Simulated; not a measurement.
# Bi2Cu2Ba2, r2SCAN: a self-consistent calculation at fixed positions

Program: an electronic-structure code (development build), plane waves with its own PAW datasets. The cell is a known structure type with other elements put in, at an estimated volume. It was generated, and needn't be a real material.

## Input

Lengths are in Å, energies in eV and positions fractional. Keys for the starting density, mixing and convergence are left out.

```yaml
crystal:
  lattice:
    - [2.382712, 4.126977, 0.0]
    - [-2.382712, 4.126977, 0.0]
    - [0.0, 0.0, 9.01295]
  atoms:
    - { symbol: Bi, position: [0.3333, 0.3334, 0.75] }
    - { symbol: Bi, position: [0.6666, 0.6667, 0.25] }
    - { symbol: Cu, position: [0.0, 0.0, 0.0] }
    - { symbol: Cu, position: [0.0, 0.0, 0.5] }
    - { symbol: Ba, position: [0.3333, 0.3334, 0.25] }
    - { symbol: Ba, position: [0.6666, 0.6667, 0.75] }
kpoints:
  mp_grid: { grid: [4, 4, 2], shift: [0.0, 0.0, 0.0] }
magnetization:
  spin_polarized: false
scf:
  occupations: { method: gaussian, width: 0.0252 }
  lower_state_search: "off"
hamiltonian:
  pseudopotentials: { kind: paw }
  xc: r2scan
basis:
  ecutwfc: 500
```

## Result

- Free energy: -50006.8670 eV per cell, -8334.4778 eV per atom (its zero depends on the PAW datasets)
- Energy extrapolated to zero smearing: -50006.8661 eV per cell
- Valence electrons: 88
- k-points at the start of the run: 14
- Spin: not polarised

Electrons near each atom are the smooth valence density's integral over a sphere (radii in Å: Bi 1.40, Cu 1.40, Ba 1.40). The spheres may overlap, only waves up to 11 Å⁻¹ are summed, and the values aren't ionic charges.

| Atom | Electrons |
|---|---|
| Bi 1 | 13.17 |
| Bi 2 | 13.17 |
| Cu 3 | 18.09 |
| Cu 4 | 18.09 |
| Ba 5 | 7.70 |
| Ba 6 | 7.70 |

Long-wave Fourier components of the smooth valence density, as the integral over the cell of the density times exp(-iG·r), in electrons:

| h k l | d, Å | Re | Im |
|---|---|---|---|
| 0 0 2 | 4.506 | -0.64 | 0.00 |
| 0 1 0 | 4.127 | 17.0 | 0.00 |
| 1 0 0 | 4.127 | 17.0 | 0.00 |
| 1 1 0 | 4.127 | 17.0 | 0.00 |
| 0 1 1 | 3.752 | 8.59 | 0.00 |
| 0 1 -1 | 3.752 | -8.59 | 0.00 |
| 1 0 1 | 3.752 | 8.59 | 0.00 |
| 1 0 -1 | 3.752 | -8.59 | 0.00 |
| 1 1 1 | 3.752 | -8.59 | 0.00 |
| 1 1 -1 | 3.752 | 8.59 | 0.00 |
| 0 1 2 | 3.043 | 40.9 | 0.00 |
| 0 1 -2 | 3.043 | 40.9 | 0.00 |
| 1 0 2 | 3.043 | 40.9 | 0.00 |
| 1 0 -2 | 3.043 | 40.9 | 0.00 |

This state isn't known to be the ground state.
